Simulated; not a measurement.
# Bi2O4Br2Sr2, a composed functional: a self-consistent calculation at fixed positions

Program: an electronic-structure code (development build), plane waves with its own PAW datasets. The cell is a slab in vacuum. It was generated, and needn't be a real material.

## Input

Lengths are in Å, energies in eV and positions fractional. Keys for the starting density, mixing and convergence are left out.

```yaml
crystal:
  lattice:
    - [5.576769, 0.0, 0.0]
    - [0.048662, 5.751857, 0.0]
    - [0.0, 0.0, 21.55698825]
  atoms:
    - { symbol: Bi, position: [0.740621, 0.303634, 0.50227342] }
    - { symbol: Bi, position: [0.248432, 0.320214, 0.59137788] }
    - { symbol: O, position: [0.981424, 0.555711, 0.54735747] }
    - { symbol: O, position: [0.504172, 0.067641, 0.54632032] }
    - { symbol: O, position: [0.016661, 0.070984, 0.54587646] }
    - { symbol: O, position: [0.49144, 0.570672, 0.54964966] }
    - { symbol: Br, position: [0.74685, 0.824307, 0.40254937] }
    - { symbol: Br, position: [0.251738, 0.311615, 0.39430369] }
    - { symbol: Sr, position: [0.757624, 0.817854, 0.60569631] }
    - { symbol: Sr, position: [0.242181, 0.820701, 0.48371069] }
kpoints:
  mp_grid: { grid: [3, 3, 1], shift: [0.0, 0.0, 0.0] }
magnetization:
  spin_polarized: false
scf:
  occupations: { method: fermi_dirac }
  lower_state_search: "off"
hamiltonian:
  pseudopotentials: { kind: paw }
  xc: { exchange: { rpw86: 0.69, rpbe: 0.31 }, correlation: lda }
efield:
  axis: 3
  dipole_correction: true
basis:
  ecutwfc: 420
```

## Result

- Free energy: -40371.3212 eV per cell, -4037.1321 eV per atom (its zero depends on the PAW datasets)
- Energy extrapolated to zero smearing: -40371.2521 eV per cell
- Valence electrons: 88
- k-points at the start of the run: 5
- Spin: not polarised

Electrons near each atom are the smooth valence density's integral over a sphere (radii in Å: Bi 1.40, O 0.95, Br 1.40, Sr 1.40). The spheres may overlap, only waves up to 11 Å⁻¹ are summed, and the values aren't ionic charges.

| Atom | Electrons |
|---|---|
| Bi 1 | 12.77 |
| Bi 2 | 12.85 |
| O 3 | 5.74 |
| O 4 | 5.76 |
| O 5 | 5.76 |
| O 6 | 5.72 |
| Br 7 | 6.02 |
| Br 8 | 5.99 |
| Sr 9 | 8.18 |
| Sr 10 | 8.11 |

Long-wave Fourier components of the smooth valence density, as the integral over the cell of the density times exp(-iG·r), in electrons:

| h k l | d, Å | Re | Im |
|---|---|---|---|
| 0 0 1 | 21.557 | -78.5 | 11.8 |
| 0 0 2 | 10.778 | 54.5 | -20.8 |
| 0 0 3 | 7.186 | -26.1 | 25.3 |
| 0 1 0 | 5.752 | -2.48 | -9.01 |
| 1 0 0 | 5.577 | -0.08 | -0.24 |
| 0 1 1 | 5.557 | 4.50 | 6.85 |
| 0 1 -1 | 5.557 | 0.00 | 10.0 |
| 1 0 1 | 5.399 | 0.94 | -0.13 |
| 1 0 -1 | 5.399 | -0.71 | -0.57 |
| 0 0 4 | 5.389 | 3.55 | -25.1 |
| 0 1 2 | 5.074 | -6.12 | -3.95 |
| 0 1 -2 | 5.074 | 2.88 | -9.87 |
| 1 0 2 | 4.953 | -1.88 | 1.62 |
| 1 0 -2 | 4.953 | 1.52 | 2.21 |

This state isn't known to be the ground state.
